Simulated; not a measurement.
# Ta2YTl3, r2SCAN +U with spin-orbit coupling: a self-consistent calculation at fixed positions

Program: an electronic-structure code (development build), plane waves with its own PAW datasets. The cell is a known structure type with other elements put in, at an estimated volume. It was generated, and needn't be a real material.

## Input

Lengths are in Å, energies in eV and positions fractional. Keys for the starting density, mixing and convergence are left out.

```yaml
crystal:
  lattice:
    - [6.402273, 0.0, 0.0]
    - [-3.201137, 5.544537, 0.0]
    - [0.0, 0.0, 3.864516]
  atoms:
    - { symbol: Ta, position: [0.3333, 0.6667, 0.0] }
    - { symbol: Ta, position: [0.6666, 0.3333, 0.0] }
    - { symbol: "Y", position: [0.0, 0.0, 0.0] }
    - { symbol: Tl, position: [0.5, 0.0, 0.5] }
    - { symbol: Tl, position: [0.5, 0.5, 0.5] }
    - { symbol: Tl, position: [0.0, 0.5, 0.5] }
kpoints:
  mp_grid: { grid: [3, 3, 5], shift: [0.0, 0.0, 0.5] }
magnetization:
  noncollinear: true
  spin_orbit: true
scf:
  occupations: { method: gaussian, width: 0.1787 }
hamiltonian:
  pseudopotentials: { kind: paw_fr }
  xc: r2scan
  hubbard:
    projectors: all-electron-ortho-atomic
    sites: [{ species: Ta, l: d, u_eff: 1.52 }]
basis:
  ecutwfc: 500
```

## Result

- Free energy: -57964.6443 eV per cell, -9660.7741 eV per atom (its zero depends on the PAW datasets)
- Energy extrapolated to zero smearing: -57964.6083 eV per cell
- Valence electrons: 76
- k-points at the start of the run: 12
- Spin: spinor wavefunctions, with every site's spin moment under 0.01 μB

Electrons near each atom are the smooth valence density's integral over a sphere (radii in Å: Ta 1.40, Y 1.40, Tl 1.40). The spheres may overlap, only waves up to 11 Å⁻¹ are summed, and the values aren't ionic charges.

| Atom | Electrons |
|---|---|
| Ta 1 | 11.35 |
| Ta 2 | 11.35 |
| Y 3 | 8.70 |
| Tl 4 | 11.82 |
| Tl 5 | 11.82 |
| Tl 6 | 11.82 |

Eigenvalues of the Hubbard occupation matrices (spin and orbital together):

- Ta 1 5d: 0.31 0.31 0.34 0.34 0.38 0.38 0.55 0.55 0.59 0.59
- Ta 2 5d: 0.31 0.31 0.34 0.34 0.38 0.38 0.55 0.55 0.59 0.59

Long-wave Fourier components of the smooth valence density, as its integral over the cell times exp(-iG·r), in electrons:

| h k l | d, Å | Re | Im |
|---|---|---|---|
| 0 1 0 | 5.545 | -12.7 | 0.00 |
| 1 0 0 | 5.545 | -12.7 | 0.00 |
| 1 -1 0 | 5.545 | -12.7 | 0.00 |
| 0 0 1 | 3.865 | -2.62 | 0.00 |
| 1 1 0 | 3.201 | 12.2 | 0.00 |
| 1 -2 0 | 3.201 | 12.2 | 0.00 |
| 2 -1 0 | 3.201 | 12.2 | 0.01 |
| 0 1 1 | 3.170 | 5.88 | 0.00 |
| 0 1 -1 | 3.170 | 5.88 | 0.00 |
| 1 0 1 | 3.170 | 5.87 | 0.00 |
| 1 0 -1 | 3.170 | 5.87 | 0.00 |
| 1 -1 1 | 3.170 | 5.87 | 0.00 |
| 1 -1 -1 | 3.170 | 5.87 | 0.00 |
| 0 2 0 | 2.772 | 17.8 | 0.00 |

A later search on this cell and these settings reached a lower state, so the state above isn't the ground state.
